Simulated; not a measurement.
# PtNb12, a composed functional: a self-consistent calculation at fixed positions

Program: an electronic-structure code (development build), plane waves with its own PAW datasets. The system is an isolated atom, molecule or cluster in a periodic box.

## Input

Lengths are in Å, energies in eV and positions fractional. Keys for the starting density, mixing and convergence are left out.

```yaml
crystal:
  lattice:
    - [12.560283, 0.0, 0.0]
    - [0.0, 12.295865, 0.0]
    - [0.0, 0.0, 12.615789]
  atoms:
    - { symbol: Pt, position: [0.500101934, 0.498886033, 0.49951234] }
    - { symbol: Nb, position: [0.451894418, 0.703913206, 0.587923084] }
    - { symbol: Nb, position: [0.631202182, 0.369322073, 0.62984585] }
    - { symbol: Nb, position: [0.592666741, 0.69853375, 0.44410947] }
    - { symbol: Nb, position: [0.654340533, 0.572550548, 0.643976728] }
    - { symbol: Nb, position: [0.289853587, 0.517959967, 0.573603021] }
    - { symbol: Nb, position: [0.432303387, 0.489818836, 0.711421695] }
    - { symbol: Nb, position: [0.34428085, 0.424751764, 0.356821751] }
    - { symbol: Nb, position: [0.369624772, 0.628666777, 0.368913892] }
    - { symbol: Nb, position: [0.40901118, 0.299419383, 0.554665641] }
    - { symbol: Nb, position: [0.546098633, 0.296086794, 0.410528092] }
    - { symbol: Nb, position: [0.566219082, 0.507441655, 0.288578305] }
    - { symbol: Nb, position: [0.710146413, 0.483958898, 0.422784702] }
kpoints:
  mp_grid: { grid: [1, 1, 1], shift: [0.0, 0.0, 0.0] }
magnetization:
  spin_polarized: false
scf:
  occupations: { method: fermi_dirac }
  lower_state_search: "off"
hamiltonian:
  pseudopotentials: { kind: paw }
  xc: { exchange: r2scan, correlation: pbe }
basis:
  ecutwfc: 500
```

## Result

- Free energy: -67257.9787 eV per cell, -5173.6907 eV per atom (its zero depends on the PAW datasets)
- Energy extrapolated to zero smearing: -67257.5392 eV per cell
- Valence electrons: 174
- k-points at the start of the run: 1
- Spin: not polarised

Electrons near each atom are the smooth valence density's integral over a sphere (radii in Å: Pt 1.40, Nb 1.40). The spheres may overlap, only waves up to 11 Å⁻¹ are summed, and the values aren't ionic charges.

| Atom | Electrons |
|---|---|
| Pt 1 | 17.32 |
| Nb 2 | 11.26 |
| Nb 3 | 11.26 |
| Nb 4 | 11.27 |
| Nb 5 | 11.27 |
| Nb 6 | 11.28 |
| Nb 7 | 11.27 |
| Nb 8 | 11.28 |
| Nb 9 | 11.27 |
| Nb 10 | 11.29 |
| Nb 11 | 11.29 |
| Nb 12 | 11.30 |
| Nb 13 | 11.29 |

Long-wave Fourier components of the smooth valence density, as its integral over the cell times exp(-iG·r), in electrons:

| h k l | d, Å | Re | Im |
|---|---|---|---|
| 0 0 1 | 12.616 | -123 | -0.53 |
| 1 0 0 | 12.560 | -122 | -0.15 |
| 0 1 0 | 12.296 | -121 | -0.53 |
| 1 0 1 | 8.901 | 85.2 | 0.51 |
| 1 0 -1 | 8.901 | 85.4 | -0.12 |
| 0 1 1 | 8.805 | 81.4 | 0.74 |
| 0 1 -1 | 8.805 | 81.3 | -0.13 |
| 1 1 0 | 8.787 | 80.9 | 0.54 |
| 1 -1 0 | 8.787 | 80.8 | -0.50 |
| 1 1 1 | 7.210 | -51.2 | -0.43 |
| 1 1 -1 | 7.210 | -52.1 | -0.39 |
| 1 -1 1 | 7.210 | -53.1 | -0.20 |
| 1 -1 -1 | 7.210 | -52.8 | 0.72 |
| 0 0 2 | 6.308 | 30.2 | 0.63 |

This state isn't known to be the ground state.
